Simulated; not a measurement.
# NbCs2F6, PBE: a self-consistent calculation at fixed positions

Program: an electronic-structure code (development build), plane waves with its own PAW datasets. The cell is a known structure type with other elements put in, then strained and with its atoms displaced. It was generated, and needn't be a real material.

## Input

Lengths are in Å, energies in eV and positions fractional. Keys for the starting density, mixing and convergence are left out.

```yaml
crystal:
  lattice:
    - [3.318447, 5.396673, 0.16127]
    - [-3.043278, 5.237805, 0.108031]
    - [0.041658, 0.12166, 4.774909]
  atoms:
    - { symbol: Nb, position: [0.986219, 0.017788, 0.008127] }
    - { symbol: Cs, position: [0.35392, 0.327227, 0.702079] }
    - { symbol: Cs, position: [0.68036, 0.63843, 0.305801] }
    - { symbol: F, position: [0.166244, 0.674659, 0.2043] }
    - { symbol: F, position: [0.144988, 0.176164, 0.223394] }
    - { symbol: F, position: [0.664517, 0.176145, 0.191856] }
    - { symbol: F, position: [0.816351, 0.296358, 0.813433] }
    - { symbol: F, position: [0.336294, 0.802549, 0.814073] }
    - { symbol: F, position: [0.868954, 0.828702, 0.795866] }
kpoints:
  mp_grid: { grid: [3, 4, 4], shift: [0.0, 0.5, 0.0] }
magnetization:
  spin_polarized: false
scf:
  occupations: { method: fermi_dirac }
  lower_state_search: "off"
hamiltonian:
  pseudopotentials: { kind: paw }
  xc: pbe
basis:
  ecutwfc: 420
```

## Result

- Free energy: -20752.7935 eV per cell, -2305.8659 eV per atom (its zero depends on the PAW datasets)
- Energy extrapolated to zero smearing: -20752.6852 eV per cell
- Valence electrons: 73
- k-points at the start of the run: 24
- Spin: not polarised

Electrons near each atom are the smooth valence density's integral over a sphere (radii in Å: Nb 1.40, Cs 1.40, F 0.96). The spheres may overlap, only waves up to 11 Å⁻¹ are summed, and the values aren't ionic charges.

| Atom | Electrons |
|---|---|
| Nb 1 | 12.12 |
| Cs 2 | 6.72 |
| Cs 3 | 6.72 |
| F 4 | 6.71 |
| F 5 | 6.71 |
| F 6 | 6.75 |
| F 7 | 6.84 |
| F 8 | 6.69 |
| F 9 | 6.73 |

Long-wave Fourier components of the smooth valence density, as its integral over the cell times exp(-iG·r), in electrons:

| h k l | d, Å | Re | Im |
|---|---|---|---|
| 1 0 0 | 5.577 | 11.3 | 1.40 |
| 0 1 0 | 5.336 | 9.37 | -1.91 |
| 1 1 0 | 5.307 | 16.2 | 1.86 |
| 0 0 1 | 4.770 | 17.9 | -0.94 |
| 1 0 1 | 3.698 | 8.12 | -0.30 |
| 1 1 1 | 3.639 | 12.8 | 2.47 |
| 0 1 1 | 3.578 | 6.88 | 0.06 |
| 1 0 -1 | 3.556 | 12.9 | 2.84 |
| 0 1 -1 | 3.534 | 14.5 | -1.36 |
| 1 1 -1 | 3.462 | 13.1 | -1.23 |
| 1 -1 0 | 3.178 | 2.03 | 0.84 |
| 2 1 0 | 3.159 | 2.35 | 2.32 |
| 1 2 0 | 3.027 | 2.23 | -0.47 |
| 2 0 0 | 2.789 | -9.09 | 1.08 |

This state isn't known to be the ground state.
